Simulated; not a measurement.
# GaP, PBE0 with spin-orbit coupling: a self-consistent calculation at fixed positions

Program: an electronic-structure code (development build), plane waves with its own PAW datasets. The cell is a known structure type with other elements put in, at an estimated volume. It was generated, and needn't be a real material.

## Input

Lengths are in Å, energies in eV and positions fractional. Keys for the starting density, mixing and convergence are left out.

```yaml
crystal:
  lattice:
    - [0.0, 2.767734, 2.767734]
    - [2.767734, 0.0, 2.767734]
    - [2.767734, 2.767734, 0.0]
  atoms:
    - { symbol: Ga, position: [0.0, 0.0, 0.0] }
    - { symbol: P, position: [0.25, 0.25, 0.25] }
kpoints:
  mp_grid: { grid: [3, 3, 3], shift: [0, 0, 0] }
magnetization:
  noncollinear: true
  spin_orbit: true
scf:
  occupations: { method: fermi_dirac }
hamiltonian:
  pseudopotentials: { kind: paw_fr }
  xc: pbe0
basis:
  ecutwfc: 420
```

## Result

The hybrid ran on the mesh above. Its free energy and density were then corrected to a 6×6×6 mesh, by adding the change that a PBE run showed between the two meshes.

- Free energy: -4540.2016 eV per cell, -2270.1008 eV per atom (its zero depends on the PAW datasets)
- Valence electrons: 18
- k-points at the start of the run: 4
- Spin: spinor wavefunctions, with every site's spin moment under 0.01 μB

Electrons near each atom are the smooth valence density's integral over a sphere (radii in Å: Ga 1.40, P 1.39). The spheres may overlap, only waves up to 11 Å⁻¹ are summed, and the values aren't ionic charges.

| Atom | Electrons |
|---|---|
| Ga 1 | 12.16 |
| P 2 | 4.61 |

Long-wave Fourier components of the smooth valence density, as its integral over the cell times exp(-iG·r), in electrons:

| h k l | d, Å | Re | Im |
|---|---|---|---|
| 0 1 0 | 3.196 | 9.37 | -2.07 |
| 1 0 0 | 3.196 | 9.37 | -2.07 |
| 0 0 1 | 3.196 | 9.37 | -2.07 |
| 1 1 1 | 3.196 | 9.37 | 2.07 |
| 0 1 1 | 2.768 | 7.20 | 0.00 |
| 1 0 1 | 2.768 | 7.20 | 0.00 |
| 1 1 0 | 2.768 | 7.20 | 0.00 |
| 0 1 -1 | 1.957 | 7.07 | 0.00 |
| 1 0 -1 | 1.957 | 7.07 | 0.00 |
| 1 -1 0 | 1.957 | 7.07 | 0.00 |
| 1 1 2 | 1.957 | 7.07 | 0.00 |
| 1 2 1 | 1.957 | 7.07 | 0.00 |
| 2 1 1 | 1.957 | 7.07 | 0.00 |
| 0 2 1 | 1.669 | 5.92 | -0.14 |

This state isn't known to be the ground state.
